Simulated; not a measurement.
# Cu5As, PBE with spin-orbit coupling: a self-consistent calculation at fixed positions

Program: an electronic-structure code (development build), plane waves with its own PAW datasets. The cell is a known structure type with other elements put in, at an estimated volume. It was generated, and needn't be a real material.

## Input

Lengths are in Å, energies in eV and positions fractional. Keys for the starting density, mixing and convergence are left out.

```yaml
crystal:
  lattice:
    - [5.052042, 0.0, 0.0]
    - [-2.526021, 4.375197, 0.0]
    - [0.0, 0.0, 3.896824]
  atoms:
    - { symbol: Cu, position: [0.3333, 0.6667, 0.0], spin: 1, spin_axis: [0.0, 0.0, 1.0] }
    - { symbol: Cu, position: [0.6666, 0.3333, 0.0], spin: 1, spin_axis: [0.0, 0.0, 1.0] }
    - { symbol: As, position: [0.0, 0.0, 0.0] }
    - { symbol: Cu, position: [0.5, 0.0, 0.5], spin: 1, spin_axis: [0.0, 0.0, 1.0] }
    - { symbol: Cu, position: [0.5, 0.5, 0.5], spin: 1, spin_axis: [0.0, 0.0, 1.0] }
    - { symbol: Cu, position: [0.0, 0.5, 0.5], spin: 1, spin_axis: [0.0, 0.0, 1.0] }
kpoints:
  mp_grid: { grid: [4, 4, 5], shift: [0.0, 0.0, 0.5] }
magnetization:
  noncollinear: true
  spin_orbit: true
scf:
  occupations: { method: fermi_dirac }
hamiltonian:
  pseudopotentials: { kind: paw_fr }
  xc: pbe
basis:
  ecutwfc: 420
```

## Result

- Free energy: -37982.3826 eV per cell, -6330.3971 eV per atom (its zero depends on the PAW datasets)
- Energy extrapolated to zero smearing: -37982.3392 eV per cell
- Valence electrons: 110
- k-points at the start of the run: 30
- Spin: spinor wavefunctions, with every site's spin moment under 0.01 μB

Electrons near each atom are the smooth valence density's integral over a sphere (radii in Å: Cu 1.40, As 1.40). The spheres may overlap, only waves up to 11 Å⁻¹ are summed, and the values aren't ionic charges.

| Atom | Electrons |
|---|---|
| Cu 1 | 18.76 |
| Cu 2 | 18.76 |
| As 3 | 13.73 |
| Cu 4 | 18.77 |
| Cu 5 | 18.77 |
| Cu 6 | 18.77 |

Long-wave Fourier components of the smooth valence density, as its integral over the cell times exp(-iG·r), in electrons:

| h k l | d, Å | Re | Im |
|---|---|---|---|
| 0 1 0 | 4.375 | -21.0 | 0.00 |
| 1 0 0 | 4.375 | -21.1 | -0.01 |
| 1 -1 0 | 4.375 | -21.1 | -0.01 |
| 0 0 1 | 3.897 | -4.61 | 0.00 |
| 0 1 1 | 2.910 | 9.77 | 0.00 |
| 0 1 -1 | 2.910 | 9.77 | 0.00 |
| 1 0 1 | 2.910 | 9.76 | 0.00 |
| 1 0 -1 | 2.910 | 9.76 | 0.00 |
| 1 -1 1 | 2.910 | 9.76 | 0.00 |
| 1 -1 -1 | 2.910 | 9.76 | 0.00 |
| 1 1 0 | 2.526 | 22.2 | 0.01 |
| 1 -2 0 | 2.526 | 22.2 | 0.01 |
| 2 -1 0 | 2.526 | 22.2 | 0.02 |
| 0 2 0 | 2.188 | 32.0 | 0.00 |

This state isn't known to be the ground state.
